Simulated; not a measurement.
# Fe2, PBE: a self-consistent calculation at fixed positions

Program: an electronic-structure code (development build), plane waves with its own PAW datasets. The cell is a known structure type with other elements put in, at an estimated volume. It was generated, and needn't be a real material.

## Input

Lengths are in Å, energies in eV and positions fractional. Keys for the starting density, mixing and convergence are left out.

```yaml
crystal:
  lattice:
    - [2.60013748, 0.0, 0.0]
    - [0.0, 2.60013748, 0.0]
    - [0.0, 0.0, 3.67714968]
  atoms:
    - { symbol: Fe, position: [0.0, 0.0, 0.0], spin: 3.89, spin_axis: [0.0, 0.0, 1.0] }
    - { symbol: Fe, position: [0.5, 0.5, 0.5], spin: 3.89, spin_axis: [0.86603, 0.0, -0.5] }
kpoints:
  mp_grid: { grid: [7, 7, 5], shift: [0.0, 0.0, 0.0] }
magnetization:
  noncollinear: true
  spin_orbit: false
scf:
  occupations: { method: cold, width: 0.156 }
hamiltonian:
  pseudopotentials: { kind: paw }
  xc: pbe
basis:
  ecutwfc: 420
```

## Result

The moments were held by a constraint that the input above leaves out: spin_locking {"lock_directions": true}.

- Free energy: -8960.5763 eV per cell, -4480.2882 eV per atom (its zero depends on the PAW datasets)
- Energy extrapolated to zero smearing: -8960.5775 eV per cell
- Valence electrons: 32
- k-points at the start of the run: 30
- Spin: spinor wavefunctions
- Total spin moment of the cell: about (1.9, 0.0, 1.1) μB

Electrons near each atom are the smooth valence density's integral over a sphere (radii in Å: Fe 1.40). The spheres may overlap, only waves up to 11 Å⁻¹ are summed, and the values aren't ionic charges. The spin moments are the program's own, under a smooth weight round each atom that overlaps its neighbours', so an atom can show some of a neighbour's spin and they needn't add up to the total.

| Atom | Electrons | Spin moment (x, y, z), μB |
|---|---|---|
| Fe 1 | 15.77 | 0.02, 0.00, 2.07 |
| Fe 2 | 15.77 | 1.80, 0.00, -1.02 |

Long-wave Fourier components of the smooth valence density, as its integral over the cell times exp(-iG·r), in electrons:

| h k l | d, Å | Re | Im |
|---|---|---|---|
| 0 1 1 | 2.123 | 17.6 | 0.00 |
| 0 1 -1 | 2.123 | 17.6 | 0.00 |
| 1 0 1 | 2.123 | 17.6 | 0.00 |
| 1 0 -1 | 2.123 | 17.6 | 0.00 |
| 1 1 0 | 1.839 | 15.3 | 0.00 |
| 1 -1 0 | 1.839 | 15.3 | 0.00 |
| 0 0 2 | 1.839 | 15.4 | 0.00 |
| 0 2 0 | 1.300 | 9.41 | 0.00 |
| 2 0 0 | 1.300 | 9.41 | 0.00 |
| 1 1 2 | 1.300 | 9.38 | 0.00 |
| 1 1 -2 | 1.300 | 9.38 | 0.00 |
| 1 -1 2 | 1.300 | 9.38 | 0.00 |
| 1 -1 -2 | 1.300 | 9.38 | 0.00 |
| 1 2 1 | 1.109 | 6.55 | 0.00 |
